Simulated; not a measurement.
# HCl, a composed functional: a self-consistent calculation at fixed positions

Program: an electronic-structure code (development build), plane waves with its own PAW datasets. The cell matches entry 1010387 of the Crystallography Open Database, at 0.989 times its volume per atom.

## Input

Lengths are in Å, energies in eV and positions fractional. Keys for the starting density, mixing and convergence are left out.

```yaml
crystal:
  lattice:
    - [0.0, 2.719977, 2.719977]
    - [2.719977, 0.0, 2.719977]
    - [2.719977, 2.719977, 0.0]
  atoms:
    - { symbol: H, position: [0.0, 0.0, 0.0] }
    - { symbol: Cl, position: [0.5, 0.5, 0.5] }
kpoints:
  mp_grid: { grid: [4, 4, 4], shift: [0, 0, 0] }
magnetization:
  spin_polarized: false
scf:
  occupations: { method: fermi_dirac }
hamiltonian:
  pseudopotentials: { kind: paw }
  xc: { exchange: pbesol, correlation: pbesol, exx: { coeff: 0.266 } }
basis:
  ecutwfc: 420
```

## Result

The hybrid ran on the mesh above. Its free energy and density were then corrected to a 6×6×6 mesh, by adding the change that a PBEsol run showed between the two meshes.

- Free energy: -1080.4542 eV per cell, -540.2271 eV per atom (its zero depends on the PAW datasets)
- Valence electrons: 8
- k-points at the start of the run: 8
- Spin: not polarised

Electrons near each atom are the smooth valence density's integral over a sphere (radii in Å: H 0.66, Cl 1.28). The spheres may overlap, only waves up to 11 Å⁻¹ are summed, and the values aren't ionic charges.

| Atom | Electrons |
|---|---|
| H 1 | 0.22 |
| Cl 2 | 5.99 |

Long-wave Fourier components of the smooth valence density, as its integral over the cell times exp(-iG·r), in electrons:

| h k l | d, Å | Re | Im |
|---|---|---|---|
| 0 1 0 | 3.141 | -3.34 | 0.00 |
| 1 0 0 | 3.141 | -3.34 | 0.00 |
| 1 1 1 | 3.141 | -3.34 | 0.00 |
| 0 0 1 | 3.141 | -3.34 | 0.00 |
| 0 1 1 | 2.720 | 3.19 | 0.00 |
| 1 0 1 | 2.720 | 3.19 | 0.00 |
| 1 1 0 | 2.720 | 3.19 | 0.00 |
| 1 -1 0 | 1.923 | 1.29 | 0.00 |
| 1 2 1 | 1.923 | 1.29 | 0.00 |
| 2 1 1 | 1.923 | 1.29 | 0.00 |
| 0 1 -1 | 1.923 | 1.29 | 0.00 |
| 1 0 -1 | 1.923 | 1.29 | 0.00 |
| 1 1 2 | 1.923 | 1.29 | 0.00 |
| 0 2 1 | 1.640 | -0.43 | 0.00 |

This state isn't known to be the ground state.
